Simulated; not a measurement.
# Si4S4, a composed functional: a self-consistent calculation at fixed positions

Program: an electronic-structure code (development build), plane waves with its own PAW datasets. The cell is a known structure type with other elements put in, then strained and with its atoms displaced. It was generated, and needn't be a real material.

## Input

Lengths are in Å, energies in eV and positions fractional. Keys for the starting density, mixing and convergence are left out.

```yaml
crystal:
  lattice:
    - [6.194405, 0.003476, 0.046784]
    - [0.002008, 3.496356, 0.012605]
    - [0.052802, 0.024626, 6.849272]
  atoms:
    - { symbol: Si, position: [0.185083, 0.249619, 0.565088] }
    - { symbol: Si, position: [0.308872, 0.750887, 0.076286] }
    - { symbol: Si, position: [0.684382, 0.230061, 0.929971] }
    - { symbol: Si, position: [0.782272, 0.702896, 0.434975] }
    - { symbol: S, position: [0.001045, 0.24822, 0.21182] }
    - { symbol: S, position: [0.487318, 0.759197, 0.693165] }
    - { symbol: S, position: [0.509708, 0.212994, 0.314683] }
    - { symbol: S, position: [0.996708, 0.756205, 0.806967] }
kpoints:
  mp_grid: { grid: [2, 4, 2], shift: [0, 0, 0] }
magnetization:
  spin_polarized: false
scf:
  occupations: { method: fermi_dirac }
hamiltonian:
  pseudopotentials: { kind: paw }
  xc: { exchange: pbe, correlation: pbe, exx: { coeff: 0.167 } }
basis:
  ecutwfc: 420
```

## Result

The hybrid ran on the mesh above. Its free energy and density were then corrected to a 3×5×3 mesh, by adding the change that a PBE run showed between the two meshes.

- Free energy: -6150.9884 eV per cell, -768.8735 eV per atom (its zero depends on the PAW datasets)
- Valence electrons: 40
- k-points at the start of the run: 12
- Spin: not polarised

Electrons near each atom are the smooth valence density's integral over a sphere (radii in Å: Si 1.40, S 1.32). The spheres may overlap, only waves up to 11 Å⁻¹ are summed, and the values aren't ionic charges.

| Atom | Electrons |
|---|---|
| Si 1 | 2.84 |
| Si 2 | 2.79 |
| Si 3 | 2.79 |
| Si 4 | 2.93 |
| S 5 | 5.23 |
| S 6 | 5.28 |
| S 7 | 5.30 |
| S 8 | 5.22 |

Long-wave Fourier components of the smooth valence density, as the integral over the cell of the density times exp(-iG·r), in electrons:

| h k l | d, Å | Re | Im |
|---|---|---|---|
| 0 0 1 | 6.848 | -0.93 | -0.18 |
| 1 0 0 | 6.194 | -0.43 | 0.11 |
| 1 0 1 | 4.629 | 3.24 | -0.16 |
| 1 0 -1 | 4.559 | 2.63 | -0.01 |
| 0 1 0 | 3.496 | 0.86 | 0.04 |
| 0 0 2 | 3.424 | -6.38 | 0.78 |
| 0 1 1 | 3.123 | -8.54 | 0.24 |
| 0 1 -1 | 3.105 | 8.75 | 0.62 |
| 2 0 0 | 3.097 | 7.87 | -0.22 |
| 1 1 0 | 3.046 | -0.51 | -0.36 |
| 1 -1 0 | 3.043 | -0.98 | 0.07 |
| 1 0 2 | 3.016 | -3.69 | 0.33 |
| 1 0 -2 | 2.978 | 2.40 | -0.06 |
| 2 0 1 | 2.838 | -0.05 | 0.24 |

This state isn't known to be the ground state.
